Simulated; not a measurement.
# Nb3Mn3Si3, a composed functional: a self-consistent calculation at fixed positions

Program: an electronic-structure code (development build), plane waves with its own PAW datasets. The cell is a slab in vacuum. It was generated, and needn't be a real material.

## Input

Lengths are in Å, energies in eV and positions fractional. Keys for the starting density, mixing and convergence are left out.

```yaml
crystal:
  lattice:
    - [3.521321, 0.0, 0.0]
    - [-0.305351, 11.136967, 0.0]
    - [0.0, 0.0, 19.31873231]
  atoms:
    - { symbol: Nb, position: [0.485996, 0.107372, 0.45112431], spin: 1.0 }
    - { symbol: Nb, position: [0.467607, 0.812957, 0.48446738], spin: 1.0 }
    - { symbol: Nb, position: [0.531918, 0.525442, 0.44737976], spin: 1.0 }
    - { symbol: Mn, position: [0.965559, 0.442279, 0.56001254], spin: 4.5 }
    - { symbol: Mn, position: [0.985886, 0.305506, 0.43998746], spin: 4.5 }
    - { symbol: Mn, position: [0.972309, 0.20332, 0.55505574], spin: 4.5 }
    - { symbol: Si, position: [0.994801, 0.654035, 0.52666214] }
    - { symbol: Si, position: [0.002742, 0.991601, 0.51130625] }
    - { symbol: Si, position: [0.446926, 0.31007, 0.52280318] }
kpoints:
  mp_grid: { grid: [5, 2, 1], shift: [0.0, 0.0, 0.0] }
magnetization:
  spin_polarized: true
scf:
  occupations: { method: methfessel_paxton, width: 0.1169 }
hamiltonian:
  pseudopotentials: { kind: paw }
  xc: { exchange: { rpw86: 0.64, slater: 0.36 }, correlation: pbesol }
efield:
  axis: 3
  dipole_correction: true
basis:
  ecutwfc: 420
```

## Result

- Free energy: -27136.5699 eV per cell, -3015.1744 eV per atom (its zero depends on the PAW datasets)
- Energy extrapolated to zero smearing: -27136.5721 eV per cell
- Valence electrons: 96
- k-points at the start of the run: 6
- Spin: collinear
- Total spin moment of the cell: about 9.2 μB

Electrons near each atom are the smooth valence density's integral over a sphere (radii in Å: Nb 1.40, Mn 1.40, Si 1.40). The spheres may overlap, only waves up to 11 Å⁻¹ are summed, and the values aren't ionic charges. The spin moments are the program's own, from other spheres that don't overlap.

| Atom | Electrons | Spin moment, μB |
|---|---|---|
| Nb 1 | 11.34 | -0.21 |
| Nb 2 | 11.15 | 0.75 |
| Nb 3 | 11.08 | -0.59 |
| Mn 4 | 14.41 | 3.04 |
| Mn 5 | 14.50 | 2.67 |
| Mn 6 | 14.76 | 2.40 |
| Si 7 | 3.40 | -0.03 |
| Si 8 | 3.56 | -0.01 |
| Si 9 | 4.21 | -0.05 |

Long-wave Fourier components of the smooth valence density, as the integral over the cell of the density times exp(-iG·r), in electrons:

| h k l | d, Å | Re | Im |
|---|---|---|---|
| 0 0 1 | 19.319 | -90.0 | -2.73 |
| 0 1 0 | 11.137 | -11.9 | -27.3 |
| 0 0 2 | 9.659 | 73.7 | 4.81 |
| 0 1 1 | 9.649 | 11.4 | 23.3 |
| 0 1 -1 | 9.649 | 9.63 | 26.2 |
| 0 1 2 | 7.297 | -8.70 | -15.1 |
| 0 1 -2 | 7.297 | -4.99 | -20.4 |
| 0 0 3 | 6.440 | -50.7 | -5.98 |
| 0 1 3 | 5.575 | 4.57 | 4.48 |
| 0 1 -3 | 5.575 | -1.04 | 11.4 |
| 0 2 0 | 5.569 | -6.84 | 3.62 |
| 0 2 1 | 5.351 | 5.85 | -3.18 |
| 0 2 -1 | 5.351 | 7.47 | -3.68 |
| 0 0 4 | 4.830 | 25.9 | 6.33 |

This state isn't known to be the ground state.
